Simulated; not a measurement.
# WBr, a composed functional: a self-consistent calculation at fixed positions

Program: an electronic-structure code (development build), plane waves with its own PAW datasets. The cell is a known structure type with other elements put in, at an estimated volume. It was generated, and needn't be a real material.

## Input

Lengths are in Å, energies in eV and positions fractional. Keys for the starting density, mixing and convergence are left out.

```yaml
crystal:
  lattice:
    - [3.703062, 0.0, 0.0]
    - [0.0, 3.703062, 0.0]
    - [0.0, 0.0, 3.703062]
  atoms:
    - { symbol: W, position: [0.0, 0.0, 0.0] }
    - { symbol: Br, position: [0.5, 0.5, 0.5] }
kpoints:
  mp_grid: { grid: [3, 3, 3], shift: [0, 0, 0] }
magnetization:
  spin_polarized: false
scf:
  occupations: { method: fermi_dirac, width: 0.1499 }
hamiltonian:
  pseudopotentials: { kind: paw }
  xc:
    exchange: pbe
    correlation: pbe
    exx: { coeff: 0.258, omega: 0.13 }
basis:
  ecutwfc: 420
```

## Result

The hybrid ran on the mesh above. Its free energy and density were then corrected to a 5×5×5 mesh, by adding the change that a PBE run showed between the two meshes.

- Free energy: -13164.7243 eV per cell, -6582.3621 eV per atom (its zero depends on the PAW datasets)
- Valence electrons: 21
- k-points at the start of the run: 4
- Spin: not polarised

Electrons near each atom are the smooth valence density's integral over a sphere (radii in Å: W 1.40, Br 1.40). The spheres may overlap, only waves up to 11 Å⁻¹ are summed, and the values aren't ionic charges.

| Atom | Electrons |
|---|---|
| W 1 | 11.71 |
| Br 2 | 5.91 |

Long-wave Fourier components of the smooth valence density, as its integral over the cell times exp(-iG·r), in electrons:

| h k l | d, Å | Re | Im |
|---|---|---|---|
| 0 0 1 | 3.703 | 5.03 | 0.00 |
| 0 1 0 | 3.703 | 5.03 | 0.00 |
| 1 0 0 | 3.703 | 5.03 | 0.00 |
| 0 1 1 | 2.619 | 8.08 | 0.00 |
| 0 1 -1 | 2.619 | 8.08 | 0.00 |
| 1 0 1 | 2.619 | 8.08 | 0.00 |
| 1 0 -1 | 2.619 | 8.08 | 0.00 |
| 1 1 0 | 2.619 | 8.08 | 0.00 |
| 1 -1 0 | 2.619 | 8.08 | 0.00 |
| 1 1 1 | 2.138 | 3.35 | 0.00 |
| 1 1 -1 | 2.138 | 3.35 | 0.00 |
| 1 -1 1 | 2.138 | 3.35 | 0.00 |
| 1 -1 -1 | 2.138 | 3.35 | 0.00 |
| 0 0 2 | 1.851 | 4.00 | 0.00 |

A later search on this cell and these settings reached a lower state, so the state above isn't the ground state.
